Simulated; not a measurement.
# Sn2Sb2Li2, r2SCAN: a self-consistent calculation at fixed positions

Program: an electronic-structure code (development build), plane waves with its own PAW datasets. The cell is a known structure type with other elements put in, at an estimated volume. It was generated, and needn't be a real material.

## Input

Lengths are in Å, energies in eV and positions fractional. Keys for the starting density, mixing and convergence are left out.

```yaml
crystal:
  lattice:
    - [4.605358, 0.0, 0.0]
    - [-2.302679, 3.988362, 0.0]
    - [0.0, 0.0, 7.48219]
  atoms:
    - { symbol: Sn, position: [0.3333, 0.6667, 0.059] }
    - { symbol: Sn, position: [0.6666, 0.3333, 0.559] }
    - { symbol: Sb, position: [0.3333, 0.6667, 0.444] }
    - { symbol: Sb, position: [0.6666, 0.3333, 0.944] }
    - { symbol: Li, position: [0.0, 0.0, 0.247] }
    - { symbol: Li, position: [0.0, 0.0, 0.747] }
kpoints:
  mp_grid: { grid: [5, 5, 3], shift: [0.0, 0.0, 0.0] }
magnetization:
  spin_polarized: false
scf:
  occupations: { method: fermi_dirac, width: 0.012 }
  lower_state_search: "off"
hamiltonian:
  pseudopotentials: { kind: paw }
  xc: r2scan
basis:
  ecutwfc: 500
```

## Result

- Free energy: -25484.9856 eV per cell, -4247.4976 eV per atom (its zero depends on the PAW datasets)
- Energy extrapolated to zero smearing: -25484.9834 eV per cell
- Valence electrons: 64
- k-points at the start of the run: 24
- Spin: not polarised

Electrons near each atom are the smooth valence density's integral over a sphere (radii in Å: Sn 1.40, Sb 1.40, Li 1.40). The spheres may overlap, only waves up to 11 Å⁻¹ are summed, and the values aren't ionic charges.

| Atom | Electrons |
|---|---|
| Sn 1 | 12.38 |
| Sn 2 | 12.38 |
| Sb 3 | 13.24 |
| Sb 4 | 13.24 |
| Li 5 | 2.53 |
| Li 6 | 2.53 |

Long-wave Fourier components of the smooth valence density, as its integral over the cell times exp(-iG·r), in electrons:

| h k l | d, Å | Re | Im |
|---|---|---|---|
| 0 1 0 | 3.988 | -16.7 | 0.00 |
| 1 0 0 | 3.988 | -16.7 | -0.01 |
| 1 -1 0 | 3.988 | -16.7 | -0.01 |
| 0 0 2 | 3.741 | 26.0 | 0.36 |
| 0 1 1 | 3.520 | 11.8 | -1.40 |
| 0 1 -1 | 3.520 | -11.8 | -1.40 |
| 1 0 1 | 3.520 | -11.8 | 1.39 |
| 1 0 -1 | 3.520 | 11.8 | 1.40 |
| 1 -1 1 | 3.520 | 11.8 | -1.39 |
| 1 -1 -1 | 3.520 | -11.8 | -1.40 |
| 0 1 2 | 2.729 | -15.1 | -0.34 |
| 0 1 -2 | 2.729 | -15.1 | 0.34 |
| 1 0 2 | 2.729 | -15.1 | -0.35 |
| 1 0 -2 | 2.729 | -15.1 | 0.34 |

This state isn't known to be the ground state.
